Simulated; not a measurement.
# Ba2PdBi2, PBE: a self-consistent calculation at fixed positions

Program: an electronic-structure code (development build), plane waves with its own PAW datasets. The cell is a crystal's, with a point defect. It was generated, and needn't be a real material.

## Input

Lengths are in Å, energies in eV and positions fractional. Keys for the starting density, mixing and convergence are left out.

```yaml
crystal:
  lattice:
    - [4.783299, -0.027412, -0.035109]
    - [-2.415389, 4.09453, 0.026531]
    - [-0.064823, 0.019136, 8.743724]
  atoms:
    - { symbol: Ba, position: [0.02491, 0.011569, 0.990214] }
    - { symbol: Ba, position: [0.984793, 0.012995, 0.49478] }
    - { symbol: Pd, position: [0.320953, 0.673549, 0.248512] }
    - { symbol: Bi, position: [0.325174, 0.668229, 0.752184] }
    - { symbol: Bi, position: [0.654881, 0.3279, 0.236892] }
kpoints:
  mp_grid: { grid: [5, 5, 2], shift: [0.0, 0.5, 0.0] }
magnetization:
  spin_polarized: false
scf:
  occupations: { method: fermi_dirac }
  lower_state_search: "off"
hamiltonian:
  pseudopotentials: { kind: paw }
  xc: pbe
basis:
  ecutwfc: 420
```

## Result

- Free energy: -43668.0970 eV per cell, -8733.6194 eV per atom (its zero depends on the PAW datasets)
- Energy extrapolated to zero smearing: -43667.9890 eV per cell
- Valence electrons: 68
- k-points at the start of the run: 26
- Spin: not polarised

Electrons near each atom are the smooth valence density's integral over a sphere (radii in Å: Ba 1.40, Pd 1.40, Bi 1.40). The spheres may overlap, only waves up to 11 Å⁻¹ are summed, and the values aren't ionic charges.

| Atom | Electrons |
|---|---|
| Ba 1 | 7.41 |
| Ba 2 | 7.39 |
| Pd 3 | 17.30 |
| Bi 4 | 12.93 |
| Bi 5 | 13.03 |

Long-wave Fourier components of the smooth valence density, as its integral over the cell times exp(-iG·r), in electrons:

| h k l | d, Å | Re | Im |
|---|---|---|---|
| 0 0 1 | 8.743 | 1.48 | -16.7 |
| 0 0 2 | 4.372 | -24.8 | -0.67 |
| 1 -1 0 | 4.147 | -8.56 | 11.4 |
| 1 0 0 | 4.106 | -6.14 | -13.8 |
| 0 1 0 | 4.081 | -5.95 | 11.6 |
| 1 -1 -1 | 3.769 | 5.42 | -9.17 |
| 1 0 -1 | 3.732 | -5.13 | -7.71 |
| 1 -1 1 | 3.725 | -6.26 | 5.61 |
| 0 1 1 | 3.704 | -5.45 | 5.65 |
| 1 0 1 | 3.701 | 3.87 | 6.15 |
| 0 1 -1 | 3.692 | 4.43 | -6.52 |
| 1 -1 -2 | 3.031 | 23.2 | -9.93 |
| 1 0 -2 | 3.009 | 18.7 | 9.49 |
| 0 1 2 | 2.989 | 18.5 | -9.51 |

This state isn't known to be the ground state.
